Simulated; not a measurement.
# Co8Tb4, r2SCAN: a self-consistent calculation at fixed positions

Program: an electronic-structure code (development build), plane waves with its own PAW datasets. The cell matches entry 1525492 of the Crystallography Open Database, at 1.019 times its volume per atom.

## Input

Lengths are in Å, energies in eV and positions fractional. Keys for the starting density, mixing and convergence are left out.

```yaml
crystal:
  lattice:
    - [0.0, 2.95737888, 8.39965563]
    - [5.12231805, 0.0, 0.0]
    - [0.0, -2.95736882, 4.19982782]
  atoms:
    - { symbol: Co, position: [0.0, 0.5, 0.0], spin: 3.0 }
    - { symbol: Co, position: [0.5, 0.0, 0.0], spin: -3.0 }
    - { symbol: Co, position: [0.25, 0.75, 0.5], spin: 3.0 }
    - { symbol: Co, position: [0.75, 0.25, 0.5], spin: -3.0 }
    - { symbol: Co, position: [0.25, 0.25, 0.5], spin: 3.0 }
    - { symbol: Co, position: [0.75, 0.75, 0.5], spin: -3.0 }
    - { symbol: Co, position: [0.0, 0.5, 0.5], spin: 3.0 }
    - { symbol: Co, position: [0.5, 0.0, 0.5], spin: -3.0 }
    - { symbol: Tb, position: [0.125, 0.0, 0.125], spin: 6.0 }
    - { symbol: Tb, position: [0.625, 0.5, 0.125], spin: -6.0 }
    - { symbol: Tb, position: [0.375, 0.5, 0.875], spin: 6.0 }
    - { symbol: Tb, position: [0.875, 0.0, 0.875], spin: -6.0 }
kpoints:
  mp_grid: { grid: [3, 4, 4], shift: [0.0, 0.0, 0.5] }
magnetization:
  spin_polarized: true
scf:
  occupations: { method: gaussian, width: 0.0106 }
hamiltonian:
  pseudopotentials: { kind: paw }
  xc: r2scan
basis:
  ecutwfc: 500
```

## Result

- Free energy: -80881.4759 eV per cell, -6740.1230 eV per atom (its zero depends on the PAW datasets)
- Energy extrapolated to zero smearing: -80881.4758 eV per cell
- Valence electrons: 212
- k-points at the start of the run: 24 (the crystal's symmetry wasn't imposed)
- Spin: collinear

Electrons near each atom are the smooth valence density's integral over a sphere (radii in Å: Co 1.39, Tb 1.40). The spheres may overlap, only waves up to 11 Å⁻¹ are summed, and the values aren't ionic charges. The spin moments are the program's own, from other spheres that don't overlap.

| Atom | Electrons | Spin moment, μB |
|---|---|---|
| Co 1 | 16.73 | 1.54 |
| Co 2 | 16.73 | 1.54 |
| Co 3 | 16.73 | 1.57 |
| Co 4 | 16.73 | 1.51 |
| Co 5 | 16.72 | 1.68 |
| Co 6 | 16.73 | 1.53 |
| Co 7 | 16.73 | 1.50 |
| Co 8 | 16.73 | 1.50 |
| Tb 9 | 16.95 | -6.38 |
| Tb 10 | 16.94 | -6.38 |
| Tb 11 | 16.95 | -6.38 |
| Tb 12 | 16.94 | -6.38 |

Long-wave Fourier components of the smooth valence density, as its integral over the cell times exp(-iG·r), in electrons:

| h k l | d, Å | Re | Im |
|---|---|---|---|
| 1 0 1 | 5.137 | 0.00 | -0.02 |
| 2 0 1 | 4.200 | 17.5 | 0.00 |
| 1 1 0 | 4.184 | -17.5 | 0.00 |
| 1 -1 0 | 4.184 | -17.6 | 0.00 |
| 0 0 1 | 4.184 | -17.5 | 0.00 |
| 2 0 0 | 3.627 | 0.03 | 0.00 |
| 3 1 1 | 2.568 | -40.1 | 0.00 |
| 3 -1 1 | 2.568 | -40.1 | 0.00 |
| 2 0 2 | 2.568 | -40.1 | 0.00 |
| 1 1 -1 | 2.561 | 40.0 | 0.00 |
| 1 -1 -1 | 2.561 | 40.0 | 0.00 |
| 0 2 0 | 2.561 | 40.0 | 0.00 |
| 4 0 1 | 2.191 | -65.1 | 0.00 |
| 3 1 2 | 2.191 | -65.1 | 0.00 |

This state isn't known to be the ground state. An open f shell has many self-consistent states, and a run often ends in a higher one.
